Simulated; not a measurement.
# LiBr6NdAu2, PBE: a self-consistent calculation at fixed positions

Program: an electronic-structure code (development build), plane waves with its own PAW datasets. The cell is a known structure type with other elements put in, at an estimated volume. It was generated, and needn't be a real material.

## Input

Lengths are in Å, energies in eV and positions fractional. Keys for the starting density, mixing and convergence are left out.

```yaml
crystal:
  lattice:
    - [0.0, 5.1951698, 5.1951698]
    - [5.1951698, 0.0, 5.1951698]
    - [5.1951698, 5.1951698, 0.0]
  atoms:
    - { symbol: Li, position: [0.5, 0.5, 0.5], spin: 0.0 }
    - { symbol: Br, position: [0.7554, 0.2446, 0.2446], spin: 0.0 }
    - { symbol: Br, position: [0.2446, 0.7554, 0.2446], spin: 0.0 }
    - { symbol: Br, position: [0.2446, 0.7554, 0.7554], spin: 0.0 }
    - { symbol: Br, position: [0.7554, 0.2446, 0.7554], spin: 0.0 }
    - { symbol: Br, position: [0.2446, 0.2446, 0.7554], spin: 0.0 }
    - { symbol: Br, position: [0.7554, 0.7554, 0.2446], spin: 0.0 }
    - { symbol: Nd, position: [0.0, 0.0, 0.0], spin: 3.0 }
    - { symbol: Au, position: [0.25, 0.25, 0.25], spin: 0.0 }
    - { symbol: Au, position: [0.75, 0.75, 0.75], spin: 0.0 }
kpoints:
  mp_grid: { grid: [3, 3, 3], shift: [0.0, 0.0, 0.0] }
magnetization:
  spin_polarized: true
scf:
  occupations: { method: cold, width: 0.2393 }
hamiltonian:
  pseudopotentials: { kind: paw }
  xc: pbe
basis:
  ecutwfc: 420
```

## Result

- Free energy: -50537.1945 eV per cell, -5053.7195 eV per atom (its zero depends on the PAW datasets)
- Energy extrapolated to zero smearing: -50537.1625 eV per cell
- Valence electrons: 97
- k-points at the start of the run: 4
- Spin: collinear
- Total spin moment of the cell: about 2.5 μB

Electrons near each atom are the smooth valence density's integral over a sphere (radii in Å: Li 1.40, Br 1.40, Nd 1.40, Au 1.40). The spheres may overlap, only waves up to 11 Å⁻¹ are summed, and the values aren't ionic charges. The spin moments are the program's own, from other spheres that don't overlap.

| Atom | Electrons | Spin moment, μB |
|---|---|---|
| Li 1 | 2.65 | -0.01 |
| Br 2 | 6.15 | -0.03 |
| Br 3 | 6.15 | -0.03 |
| Br 4 | 6.15 | -0.03 |
| Br 5 | 6.15 | -0.03 |
| Br 6 | 6.15 | -0.03 |
| Br 7 | 6.15 | -0.03 |
| Nd 8 | 12.02 | 2.53 |
| Au 9 | 17.44 | 0.03 |
| Au 10 | 17.44 | 0.03 |

Long-wave Fourier components of the smooth valence density, as its integral over the cell times exp(-iG·r), in electrons:

| h k l | d, Å | Re | Im |
|---|---|---|---|
| 0 0 1 | 5.999 | 9.86 | 0.00 |
| 0 1 0 | 5.999 | 9.86 | 0.00 |
| 1 0 0 | 5.999 | 9.86 | 0.00 |
| 1 1 1 | 5.999 | 9.86 | 0.00 |
| 0 1 1 | 5.195 | -8.64 | 0.00 |
| 1 0 1 | 5.195 | -8.64 | 0.00 |
| 1 1 0 | 5.195 | -8.64 | 0.00 |
| 0 1 -1 | 3.674 | 29.6 | 0.00 |
| 1 0 -1 | 3.674 | 29.6 | 0.00 |
| 1 1 2 | 3.674 | 29.6 | 0.00 |
| 1 2 1 | 3.674 | 29.6 | 0.00 |
| 1 -1 0 | 3.674 | 29.6 | 0.00 |
| 2 1 1 | 3.674 | 29.6 | 0.00 |
| 0 1 2 | 3.133 | 4.83 | 0.00 |

This state isn't known to be the ground state. An open f shell has many self-consistent states, and a run often ends in a higher one.
